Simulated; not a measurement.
# Pb4As2O6Cl3, r2SCAN: a self-consistent calculation at fixed positions

Program: an electronic-structure code (development build), plane waves with its own PAW datasets. The cell is a crystal's, with a point defect. It was generated, and needn't be a real material.

## Input

Lengths are in Å, energies in eV and positions fractional. Keys for the starting density, mixing and convergence are left out.

```yaml
crystal:
  lattice:
    - [6.462072, 0.077013, -0.066582]
    - [0.06638, 5.459529, 0.136148]
    - [-0.209341, 0.227639, 9.47755]
  atoms:
    - { symbol: Pb, position: [0.303888, 0.27703, 0.448946] }
    - { symbol: Pb, position: [0.713623, 0.733368, 0.550685] }
    - { symbol: Pb, position: [0.531661, 0.227388, 0.847113] }
    - { symbol: Pb, position: [0.446815, 0.716879, 0.145724] }
    - { symbol: As, position: [0.747612, 0.221353, 0.300588] }
    - { symbol: As, position: [0.256806, 0.767324, 0.706811] }
    - { symbol: O, position: [0.729163, 0.268924, 0.128665] }
    - { symbol: O, position: [0.258202, 0.745923, 0.887375] }
    - { symbol: O, position: [0.570085, 0.027458, 0.356768] }
    - { symbol: O, position: [0.366473, 0.562386, 0.642043] }
    - { symbol: O, position: [0.416772, 0.95255, 0.65218] }
    - { symbol: O, position: [0.562748, 0.481563, 0.36029] }
    - { symbol: Cl, position: [0.771371, 0.748959, 0.890576] }
    - { symbol: Cl, position: [0.897803, 0.217558, 0.663008] }
    - { symbol: Cl, position: [0.143189, 0.7646, 0.351206] }
kpoints:
  mp_grid: { grid: [3, 4, 2], shift: [0.5, 0.5, 0.0] }
magnetization:
  spin_polarized: false
scf:
  occupations: { method: fermi_dirac }
  lower_state_search: "off"
hamiltonian:
  pseudopotentials: { kind: paw }
  xc: r2scan
total_charge: -1
basis:
  ecutwfc: 500
```

## Result

- Free energy: -64067.3614 eV per cell, -4271.1574 eV per atom (its zero depends on the PAW datasets)
- Energy extrapolated to zero smearing: -64067.3433 eV per cell
- Valence electrons: 144
- k-points at the start of the run: 12
- Spin: not polarised

Electrons near each atom are the smooth valence density's integral over a sphere (radii in Å: Pb 1.40, As 1.40, O 0.95, Cl 1.28). The spheres may overlap, only waves up to 11 Å⁻¹ are summed, and the values aren't ionic charges.

| Atom | Electrons |
|---|---|
| Pb 1 | 11.93 |
| Pb 2 | 11.80 |
| Pb 3 | 11.71 |
| Pb 4 | 11.76 |
| As 5 | 15.87 |
| As 6 | 17.76 |
| O 7 | 5.78 |
| O 8 | 5.72 |
| O 9 | 5.86 |
| O 10 | 6.14 |
| O 11 | 6.02 |
| O 12 | 5.73 |
| Cl 13 | 6.19 |
| Cl 14 | 6.20 |
| Cl 15 | 6.24 |

Long-wave Fourier components of the smooth valence density, as its integral over the cell times exp(-iG·r), in electrons:

| h k l | d, Å | Re | Im |
|---|---|---|---|
| 0 0 1 | 9.466 | -25.6 | 4.96 |
| 1 0 0 | 6.457 | -40.4 | 1.33 |
| 0 1 0 | 5.453 | 0.95 | 8.40 |
| 1 0 -1 | 5.419 | -19.4 | 2.05 |
| 1 0 1 | 5.254 | 20.2 | 6.88 |
| 0 1 1 | 4.830 | -19.7 | 7.33 |
| 0 0 2 | 4.733 | -17.4 | 6.66 |
| 0 1 -1 | 4.627 | 19.6 | 0.25 |
| 1 1 0 | 4.220 | 26.7 | 3.30 |
| 1 -1 0 | 4.115 | -23.6 | 3.26 |
| 1 0 -2 | 3.880 | 8.54 | 3.21 |
| 1 1 1 | 3.878 | 10.1 | -7.37 |
| 1 -1 -1 | 3.857 | -17.4 | -2.53 |
| 1 1 -1 | 3.831 | 11.7 | 5.73 |

This state isn't known to be the ground state.
